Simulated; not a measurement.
# PbVO3, PBEsol with spin-orbit coupling: a self-consistent calculation at fixed positions

Program: an electronic-structure code (development build), plane waves with its own PAW datasets. The cell matches entry 4004043 of the Crystallography Open Database, at 1.042 times its volume per atom.

## Input

Lengths are in Å, energies in eV and positions fractional. Keys for the starting density, mixing and convergence are left out.

```yaml
crystal:
  lattice:
    - [3.860358, 0.0, 0.0]
    - [0.0, 3.860358, 0.0]
    - [0.0, 0.0, 4.763776]
  atoms:
    - { symbol: Pb, position: [0.0, 0.0, 0.0] }
    - { symbol: V, position: [0.5, 0.5, 0.5674], spin: 2, spin_axis: [-0.7739, 0.11233, -0.62327] }
    - { symbol: O, position: [0.5, 0.5, 0.2102] }
    - { symbol: O, position: [0.5, 0.0, 0.6915] }
    - { symbol: O, position: [0.0, 0.5, 0.6915] }
kpoints:
  mp_grid: { grid: [5, 5, 4], shift: [0.0, 0.0, 0.0] }
magnetization:
  noncollinear: true
  spin_orbit: true
scf:
  occupations: { method: gaussian, width: 0.127 }
hamiltonian:
  pseudopotentials: { kind: paw_fr }
  xc: pbesol
basis:
  ecutwfc: 420
```

## Result

- Free energy: -16362.0961 eV per cell, -3272.4192 eV per atom (its zero depends on the PAW datasets)
- Energy extrapolated to zero smearing: -16362.0916 eV per cell
- Valence electrons: 45
- k-points at the start of the run: 100
- Spin: spinor wavefunctions
- Total spin moment of the cell: about (-1.0, 0.1, -0.1) μB

Electrons near each atom are the smooth valence density's integral over a sphere (radii in Å: Pb 1.40, V 1.40, O 0.95). The spheres may overlap, only waves up to 11 Å⁻¹ are summed, and the values aren't ionic charges. The spin moments are the program's own, under a smooth weight round each atom that overlaps its neighbours', so an atom can show some of a neighbour's spin and they needn't add up to the total.

| Atom | Electrons | Spin moment (x, y, z), μB |
|---|---|---|
| Pb 1 | 11.90 | -0.01, 0.00, 0.00 |
| V 2 | 13.13 | -0.87, 0.12, -0.07 |
| O 3 | 5.62 | -0.01, 0.00, 0.00 |
| O 4 | 5.64 | -0.09, 0.01, -0.01 |
| O 5 | 5.64 | -0.09, 0.01, -0.01 |

Long-wave Fourier components of the smooth valence density, as its integral over the cell times exp(-iG·r), in electrons:

| h k l | d, Å | Re | Im |
|---|---|---|---|
| 0 0 1 | 4.764 | -1.65 | 9.10 |
| 0 1 0 | 3.860 | -5.27 | 0.00 |
| 1 0 0 | 3.860 | -5.27 | 0.00 |
| 0 1 1 | 2.999 | 13.9 | 0.94 |
| 0 1 -1 | 2.999 | 13.9 | -0.94 |
| 1 0 1 | 2.999 | 13.9 | 0.94 |
| 1 0 -1 | 2.999 | 13.9 | -0.94 |
| 1 1 0 | 2.730 | 10.1 | 0.00 |
| 1 -1 0 | 2.730 | 10.1 | 0.00 |
| 0 0 2 | 2.382 | 1.46 | -11.9 |
| 1 1 1 | 2.368 | 2.95 | -7.71 |
| 1 1 -1 | 2.368 | 2.95 | 7.71 |
| 1 -1 1 | 2.368 | 2.95 | -7.71 |
| 1 -1 -1 | 2.368 | 2.95 | 7.71 |

This state isn't known to be the ground state.
